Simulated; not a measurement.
# Pb2SrAl2, PBE0: a self-consistent calculation at fixed positions

Program: an electronic-structure code (development build), plane waves with its own PAW datasets. The cell is strained, with displaced atoms. It was generated, and needn't be a real material.

## Input

Lengths are in Å, energies in eV and positions fractional. Keys for the starting density, mixing and convergence are left out.

```yaml
crystal:
  lattice:
    - [-0.002236, 4.402216, 0.026456]
    - [4.525723, -0.002236, 0.030078]
    - [2.224011, 2.166801, -5.41686]
  atoms:
    - { symbol: Pb, position: [0.380147, 0.371399, 0.246217] }
    - { symbol: Pb, position: [0.615763, 0.629041, 0.74924] }
    - { symbol: Sr, position: [0.002927, 0.997592, 0.996134] }
    - { symbol: Al, position: [0.757095, 0.245728, 0.506593] }
    - { symbol: Al, position: [0.258644, 0.75176, 0.499147] }
kpoints:
  mp_grid: { grid: [3, 3, 2], shift: [0, 0, 0] }
magnetization:
  spin_polarized: false
scf:
  occupations: { method: fermi_dirac }
hamiltonian:
  pseudopotentials: { kind: paw }
  xc: pbe0
basis:
  ecutwfc: 420
```

## Result

The hybrid ran on the mesh above. Its free energy and density were then corrected to a 5×4×4 mesh, by adding the change that a PBE run showed between the two meshes.

- Free energy: -28435.0545 eV per cell, -5687.0109 eV per atom (its zero depends on the PAW datasets)
- Valence electrons: 44
- k-points at the start of the run: 10
- Spin: not polarised

Electrons near each atom are the smooth valence density's integral over a sphere (radii in Å: Pb 1.40, Sr 1.40, Al 1.40). The spheres may overlap, only waves up to 11 Å⁻¹ are summed, and the values aren't ionic charges.

| Atom | Electrons |
|---|---|
| Pb 1 | 12.50 |
| Pb 2 | 12.53 |
| Sr 3 | 8.10 |
| Al 4 | 2.30 |
| Al 5 | 2.31 |

Long-wave Fourier components of the smooth valence density, as its integral over the cell times exp(-iG·r), in electrons:

| h k l | d, Å | Re | Im |
|---|---|---|---|
| 0 0 1 | 5.444 | 3.98 | 0.25 |
| 0 1 0 | 4.199 | -7.25 | 0.12 |
| 0 1 1 | 4.159 | -8.10 | 0.07 |
| 1 0 0 | 4.098 | -8.19 | -0.30 |
| 1 0 1 | 4.064 | -7.09 | -0.32 |
| 1 -1 0 | 3.157 | 19.4 | 0.14 |
| 1 1 1 | 3.154 | 19.5 | 0.59 |
| 0 1 -1 | 2.850 | 14.5 | -0.20 |
| 1 0 -1 | 2.817 | 13.6 | -0.19 |
| 0 1 2 | 2.813 | 13.6 | 0.53 |
| 1 0 2 | 2.784 | 14.2 | 0.54 |
| 1 1 0 | 2.751 | 4.97 | -0.04 |
| 1 -1 1 | 2.732 | 3.81 | -0.11 |
| 1 -1 -1 | 2.730 | 5.67 | -0.26 |

This state isn't known to be the ground state.
